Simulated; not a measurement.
# Ga4CaBaO8, r2SCAN: a self-consistent calculation at fixed positions

Program: an electronic-structure code (development build), plane waves with its own PAW datasets. The cell is strained, with displaced atoms. It was generated, and needn't be a real material.

## Input

Lengths are in Å, energies in eV and positions fractional. Keys for the starting density, mixing and convergence are left out.

```yaml
crystal:
  lattice:
    - [0.003999, 0.011132, 5.161266]
    - [4.125466, -4.593435, 2.573899]
    - [4.113796, 4.586559, -2.567505]
  atoms:
    - { symbol: Ga, position: [0.616747, 0.146579, 0.461459] }
    - { symbol: Ga, position: [0.299597, 0.893457, 0.53944] }
    - { symbol: Ga, position: [0.626776, 0.537492, 0.883663] }
    - { symbol: Ga, position: [0.291022, 0.455939, 0.117269] }
    - { symbol: Ca, position: [0.942198, 0.487684, 0.511129] }
    - { symbol: Ba, position: [0.020588, 0.992315, 0.005802] }
    - { symbol: O, position: [0.270153, 0.130968, 0.472671] }
    - { symbol: O, position: [0.943869, 0.867941, 0.538627] }
    - { symbol: O, position: [0.261938, 0.551107, 0.877852] }
    - { symbol: O, position: [0.933607, 0.468759, 0.121164] }
    - { symbol: O, position: [0.400808, 0.669467, 0.331315] }
    - { symbol: O, position: [0.762077, 0.336337, 0.676824] }
    - { symbol: O, position: [0.586259, 0.189499, 0.192717] }
    - { symbol: O, position: [0.583795, 0.819181, 0.804137] }
kpoints:
  mp_grid: { grid: [4, 3, 3], shift: [0.0, 0.5, 0.5] }
magnetization:
  spin_polarized: false
scf:
  occupations: { method: fermi_dirac, width: 0.0471 }
  lower_state_search: "off"
hamiltonian:
  pseudopotentials: { kind: paw }
  xc: r2scan
basis:
  ecutwfc: 500
```

## Result

- Free energy: -27508.6265 eV per cell, -1964.9019 eV per atom (its zero depends on the PAW datasets)
- Energy extrapolated to zero smearing: -27508.6265 eV per cell
- Valence electrons: 120
- k-points at the start of the run: 19
- Spin: not polarised

Electrons near each atom are the smooth valence density's integral over a sphere (radii in Å: Ga 1.40, Ca 1.40, Ba 1.40, O 0.95). The spheres may overlap, only waves up to 11 Å⁻¹ are summed, and the values aren't ionic charges.

| Atom | Electrons |
|---|---|
| Ga 1 | 13.24 |
| Ga 2 | 13.72 |
| Ga 3 | 13.41 |
| Ga 4 | 13.49 |
| Ca 5 | 8.50 |
| Ba 6 | 7.34 |
| O 7 | 5.88 |
| O 8 | 5.70 |
| O 9 | 5.81 |
| O 10 | 5.81 |
| O 11 | 5.78 |
| O 12 | 5.83 |
| O 13 | 5.76 |
| O 14 | 5.72 |

Long-wave Fourier components of the smooth valence density, as the integral over the cell of the density times exp(-iG·r), in electrons:

| h k l | d, Å | Re | Im |
|---|---|---|---|
| 0 1 0 | 6.140 | -11.6 | -1.92 |
| 0 0 1 | 6.130 | -10.6 | 0.92 |
| 0 1 -1 | 4.596 | -15.3 | 2.24 |
| 1 0 0 | 4.508 | -12.9 | -2.69 |
| 1 1 -1 | 4.492 | -12.8 | 1.85 |
| 1 1 0 | 4.377 | 9.94 | -0.96 |
| 1 0 -1 | 4.371 | 11.5 | -0.21 |
| 0 1 1 | 4.120 | -38.2 | 2.54 |
| 1 -1 0 | 3.174 | -12.8 | -3.99 |
| 1 0 1 | 3.174 | -10.9 | 0.15 |
| 1 2 -1 | 3.165 | -11.4 | 3.50 |
| 1 1 -2 | 3.160 | -10.3 | -5.00 |
| 0 2 0 | 3.070 | 20.8 | 1.49 |
| 0 0 2 | 3.065 | 23.5 | -1.64 |

This state isn't known to be the ground state.
